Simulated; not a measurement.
# Co6W2, PBE +U: a self-consistent calculation at fixed positions

Program: an electronic-structure code (development build), plane waves with its own PAW datasets. The cell is a slab in vacuum. It was generated, and needn't be a real material.

## Input

Lengths are in Å, energies in eV and positions fractional. Keys for the starting density, mixing and convergence are left out.

```yaml
crystal:
  lattice:
    - [5.004379, 0.0, 0.0]
    - [-0.287218, -4.104272, 0.0]
    - [0.0, 0.0, 20.04641484]
  atoms:
    - { symbol: Co, position: [0.015721, 0.229048, 0.46371959], spin: 3.0 }
    - { symbol: Co, position: [0.254625, 0.743406, 0.42401597], spin: 3.0 }
    - { symbol: Co, position: [0.523853, 0.245231, 0.464884], spin: 3.0 }
    - { symbol: Co, position: [0.546288, 0.740774, 0.53408859], spin: 3.0 }
    - { symbol: Co, position: [0.291617, 0.236264, 0.57558918], spin: 3.0 }
    - { symbol: Co, position: [0.051618, 0.74061, 0.536639], spin: 3.0 }
    - { symbol: W, position: [0.782116, 0.228894, 0.57598403], spin: 1.0 }
    - { symbol: W, position: [0.753002, 0.740581, 0.42743163], spin: 1.0 }
kpoints:
  mp_grid: { grid: [4, 5, 1], shift: [0.0, 0.5, 0.0] }
magnetization:
  spin_polarized: true
scf:
  occupations: { method: fermi_dirac }
hamiltonian:
  pseudopotentials: { kind: paw }
  xc: pbe
  hubbard:
    sites: [{ species: Co, l: d, u_eff: 2.96 }]
    projectors: all-electron-ortho-atomic
efield:
  axis: 3
  dipole_correction: true
basis:
  ecutwfc: 420
```

## Result

- Free energy: -51506.7264 eV per cell, -6438.3408 eV per atom (its zero depends on the PAW datasets)
- Energy extrapolated to zero smearing: -51506.6361 eV per cell
- Valence electrons: 130
- k-points at the start of the run: 11
- Spin: collinear
- Total spin moment of the cell: about 6.3 μB

Electrons near each atom are the smooth valence density's integral over a sphere (radii in Å: Co 1.39, W 1.40). The spheres may overlap, only waves up to 11 Å⁻¹ are summed, and the values aren't ionic charges. The spin moments are the program's own, from other spheres that don't overlap.

| Atom | Electrons | Spin moment, μB |
|---|---|---|
| Co 1 | 17.05 | 1.34 |
| Co 2 | 16.73 | 1.65 |
| Co 3 | 17.14 | 1.16 |
| Co 4 | 17.23 | 0.97 |
| Co 5 | 16.76 | 1.61 |
| Co 6 | 16.97 | 1.47 |
| W 7 | 12.45 | -0.50 |
| W 8 | 12.53 | -0.46 |

Long-wave Fourier components of the smooth valence density, as its integral over the cell times exp(-iG·r), in electrons:

| h k l | d, Å | Re | Im |
|---|---|---|---|
| 0 0 1 | 20.046 | -120 | 0.16 |
| 0 0 2 | 10.023 | 94.1 | -0.16 |
| 0 0 3 | 6.682 | -58.5 | -0.04 |
| 0 0 4 | 5.012 | 21.9 | 0.38 |
| 1 0 0 | 4.992 | -2.10 | -8.10 |
| 1 0 1 | 4.844 | 1.91 | 6.44 |
| 1 0 -1 | 4.844 | 1.96 | 7.73 |
| 1 0 2 | 4.469 | -1.60 | -3.08 |
| 1 0 -2 | 4.469 | -1.39 | -5.37 |
| 0 1 0 | 4.104 | 1.99 | 0.18 |
| 0 1 1 | 4.021 | 6.85 | 0.49 |
| 0 1 -1 | 4.021 | -10.5 | -1.01 |
| 0 0 5 | 4.009 | 8.49 | -0.71 |
| 1 0 3 | 3.999 | 1.35 | -1.32 |

This state isn't known to be the ground state.
